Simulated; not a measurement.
# Zr4As8, LDA: a self-consistent calculation at fixed positions

Program: an electronic-structure code (development build), plane waves with its own PAW datasets. The cell matches entry 1530914 of the Crystallography Open Database, at 1.026 times its volume per atom.

## Input

Lengths are in Å, energies in eV and positions fractional. Keys for the starting density, mixing and convergence are left out.

```yaml
crystal:
  lattice:
    - [6.85850075, 0.0, 0.0]
    - [0.0, 9.10332102, 0.0]
    - [0.0, 0.0, 3.72018957]
  atoms:
    - { symbol: Zr, position: [0.225, 0.841, 0.25] }
    - { symbol: Zr, position: [0.775, 0.159, 0.75] }
    - { symbol: Zr, position: [0.725, 0.659, 0.25] }
    - { symbol: Zr, position: [0.275, 0.341, 0.75] }
    - { symbol: As, position: [0.081, 0.148, 0.25] }
    - { symbol: As, position: [0.919, 0.852, 0.75] }
    - { symbol: As, position: [0.581, 0.352, 0.25] }
    - { symbol: As, position: [0.419, 0.648, 0.75] }
    - { symbol: As, position: [0.122, 0.541, 0.25] }
    - { symbol: As, position: [0.878, 0.459, 0.75] }
    - { symbol: As, position: [0.622, 0.959, 0.25] }
    - { symbol: As, position: [0.378, 0.041, 0.75] }
kpoints:
  mp_grid: { grid: [3, 2, 5], shift: [0.5, 0.0, 0.5] }
magnetization:
  spin_polarized: false
scf:
  occupations: { method: fermi_dirac }
  lower_state_search: "off"
hamiltonian:
  pseudopotentials: { kind: paw }
  xc: lda
basis:
  ecutwfc: 420
```

## Result

- Free energy: -54510.2992 eV per cell, -4542.5249 eV per atom (its zero depends on the PAW datasets)
- Energy extrapolated to zero smearing: -54510.2736 eV per cell
- Valence electrons: 168
- k-points at the start of the run: 12
- Spin: not polarised

Electrons near each atom are the smooth valence density's integral over a sphere (radii in Å: Zr 1.40, As 1.40). The spheres may overlap, only waves up to 11 Å⁻¹ are summed, and the values aren't ionic charges.

| Atom | Electrons |
|---|---|
| Zr 1 | 10.03 |
| Zr 2 | 10.03 |
| Zr 3 | 10.03 |
| Zr 4 | 10.03 |
| As 5 | 14.15 |
| As 6 | 14.15 |
| As 7 | 14.15 |
| As 8 | 14.15 |
| As 9 | 14.19 |
| As 10 | 14.19 |
| As 11 | 14.19 |
| As 12 | 14.19 |

Long-wave Fourier components of the smooth valence density, as its integral over the cell times exp(-iG·r), in electrons:

| h k l | d, Å | Re | Im |
|---|---|---|---|
| 1 1 0 | 5.478 | -5.79 | 0.00 |
| 1 -1 0 | 5.478 | -5.79 | 0.00 |
| 0 2 0 | 4.552 | 14.7 | 0.00 |
| 1 2 0 | 3.792 | -10.3 | 0.00 |
| 1 -2 0 | 3.792 | 10.3 | 0.00 |
| 0 1 1 | 3.444 | -1.10 | 0.00 |
| 0 1 -1 | 3.444 | 1.10 | 0.00 |
| 2 0 0 | 3.429 | -1.25 | 0.00 |
| 2 1 0 | 3.209 | -11.5 | 0.00 |
| 2 -1 0 | 3.209 | 11.5 | 0.00 |
| 1 1 1 | 3.078 | 2.56 | 0.00 |
| 1 1 -1 | 3.078 | -2.56 | 0.00 |
| 1 -1 1 | 3.078 | 2.56 | 0.00 |
| 1 -1 -1 | 3.078 | -2.56 | 0.00 |

This state isn't known to be the ground state.
